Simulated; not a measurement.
# Zn2As2Ca, r2SCAN +U: a self-consistent calculation at fixed positions

Program: an electronic-structure code (development build), plane waves with its own PAW datasets. The cell is a known structure type with other elements put in, at an estimated volume. It was generated, and needn't be a real material.

## Input

Lengths are in Å, energies in eV and positions fractional. Keys for the starting density, mixing and convergence are left out.

```yaml
crystal:
  lattice:
    - [2.058471, 3.565376, 0.0]
    - [-2.058471, 3.565376, 0.0]
    - [0.0, 0.0, 6.969642]
  atoms:
    - { symbol: Zn, position: [0.3333, 0.3334, 0.6318] }
    - { symbol: Zn, position: [0.6667, 0.6666, 0.3682] }
    - { symbol: As, position: [0.3333, 0.3334, 0.2606] }
    - { symbol: As, position: [0.6667, 0.6666, 0.7394] }
    - { symbol: Ca, position: [0.0, 0.0, 0.0] }
kpoints:
  mp_grid: { grid: [5, 5, 3], shift: [0.0, 0.0, 0.5] }
magnetization:
  spin_polarized: false
scf:
  occupations: { method: fermi_dirac }
  lower_state_search: "off"
hamiltonian:
  pseudopotentials: { kind: paw }
  xc: r2scan
  hubbard:
    projectors: all-electron-ortho-atomic
    sites: [{ species: As, l: p, u_eff: 5.29 }]
basis:
  ecutwfc: 500
```

## Result

- Free energy: -18201.7047 eV per cell, -3640.3409 eV per atom (its zero depends on the PAW datasets)
- Energy extrapolated to zero smearing: -18201.7047 eV per cell
- Valence electrons: 64
- k-points at the start of the run: 24
- Spin: not polarised

Electrons near each atom are the smooth valence density's integral over a sphere (radii in Å: Zn 1.40, As 1.40, Ca 1.40). The spheres may overlap, only waves up to 11 Å⁻¹ are summed, and the values aren't ionic charges.

| Atom | Electrons |
|---|---|
| Zn 1 | 11.24 |
| Zn 2 | 11.24 |
| As 3 | 14.49 |
| As 4 | 14.49 |
| Ca 5 | 8.38 |

Eigenvalues of the Hubbard occupation matrices (for one spin):

- As 3 4p: 0.84 0.84 0.86
- As 4 4p: 0.84 0.84 0.86

Long-wave Fourier components of the smooth valence density, as its integral over the cell times exp(-iG·r), in electrons:

| h k l | d, Å | Re | Im |
|---|---|---|---|
| 0 0 1 | 6.970 | -8.12 | 0.00 |
| 0 1 0 | 3.565 | -14.1 | 0.00 |
| 1 0 0 | 3.565 | -14.1 | 0.00 |
| 1 1 0 | 3.565 | -14.1 | 0.00 |
| 0 0 2 | 3.485 | -17.5 | 0.00 |
| 0 1 1 | 3.174 | 5.11 | 0.00 |
| 0 1 -1 | 3.174 | 19.6 | 0.00 |
| 1 0 1 | 3.174 | 5.10 | 0.00 |
| 1 0 -1 | 3.174 | 19.6 | 0.00 |
| 1 1 1 | 3.174 | 19.6 | 0.00 |
| 1 1 -1 | 3.174 | 5.10 | 0.00 |
| 0 1 2 | 2.492 | 3.09 | 0.00 |
| 0 1 -2 | 2.492 | 25.1 | 0.00 |
| 1 0 2 | 2.492 | 3.07 | 0.00 |

This state isn't known to be the ground state.
